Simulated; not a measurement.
# Co3TbGa2, PBE: a self-consistent calculation at fixed positions

Program: an electronic-structure code (development build), plane waves with its own PAW datasets. The cell matches entry 1524349 of the Crystallography Open Database, at 1.030 times its volume per atom.

## Input

Lengths are in Å, energies in eV and positions fractional. Keys for the starting density, mixing and convergence are left out.

```yaml
crystal:
  lattice:
    - [8.90166483, 0.0, 0.0]
    - [-4.45083242, 7.70906598, 0.0]
    - [0.0, 0.0, 4.10387657]
  atoms:
    - { symbol: Co, position: [0.5, 0.0, 0.5], spin: 3.0 }
    - { symbol: Co, position: [0.5, 0.5, 0.5], spin: 3.0 }
    - { symbol: Co, position: [0.0, 0.5, 0.5], spin: 3.0 }
    - { symbol: Tb, position: [0.0, 0.0, 0.0], spin: 6.0 }
    - { symbol: Ga, position: [0.3333, 0.6667, 0.0] }
    - { symbol: Ga, position: [0.6666, 0.3333, 0.0] }
kpoints:
  mp_grid: { grid: [3, 3, 5], shift: [0.0, 0.0, 0.0] }
magnetization:
  spin_polarized: true
scf:
  occupations: { method: gaussian, width: 0.2183 }
hamiltonian:
  pseudopotentials: { kind: paw }
  xc: pbe
basis:
  ecutwfc: 420
```

## Result

- Free energy: -32875.6010 eV per cell, -5479.2668 eV per atom (its zero depends on the PAW datasets)
- Energy extrapolated to zero smearing: -32875.4521 eV per cell
- Valence electrons: 96
- k-points at the start of the run: 23 (the crystal's symmetry wasn't imposed)
- Spin: collinear
- Total spin moment of the cell: about -0.9 μB

Electrons near each atom are the smooth valence density's integral over a sphere (radii in Å: Co 1.39, Tb 1.40, Ga 1.40). The spheres may overlap, only waves up to 11 Å⁻¹ are summed, and the values aren't ionic charges. The spin moments are the program's own, from other spheres that don't overlap.

| Atom | Electrons | Spin moment, μB |
|---|---|---|
| Co 1 | 15.76 | -2.22 |
| Co 2 | 15.76 | -2.22 |
| Co 3 | 15.76 | -2.22 |
| Tb 4 | 16.61 | 5.46 |
| Ga 5 | 11.52 | 0.06 |
| Ga 6 | 11.52 | 0.06 |

Long-wave Fourier components of the smooth valence density, as its integral over the cell times exp(-iG·r), in electrons:

| h k l | d, Å | Re | Im |
|---|---|---|---|
| 1 -1 0 | 7.709 | -11.2 | 0.00 |
| 1 0 0 | 7.709 | -11.2 | 0.00 |
| 0 1 0 | 7.709 | -11.2 | 0.00 |
| 2 -1 0 | 4.451 | 21.3 | 0.01 |
| 1 -2 0 | 4.451 | 21.3 | 0.01 |
| 1 1 0 | 4.451 | 21.3 | 0.01 |
| 0 0 1 | 4.104 | -8.05 | 0.00 |
| 2 -2 0 | 3.854 | 45.1 | -0.01 |
| 2 0 0 | 3.854 | 45.1 | -0.01 |
| 0 2 0 | 3.854 | 45.1 | 0.00 |
| 1 -1 1 | 3.623 | 16.6 | 0.00 |
| 1 -1 -1 | 3.623 | 16.6 | 0.00 |
| 1 0 1 | 3.623 | 16.6 | 0.00 |
| 1 0 -1 | 3.623 | 16.6 | 0.00 |

This state isn't known to be the ground state. An open f shell has many self-consistent states, and a run often ends in a higher one.
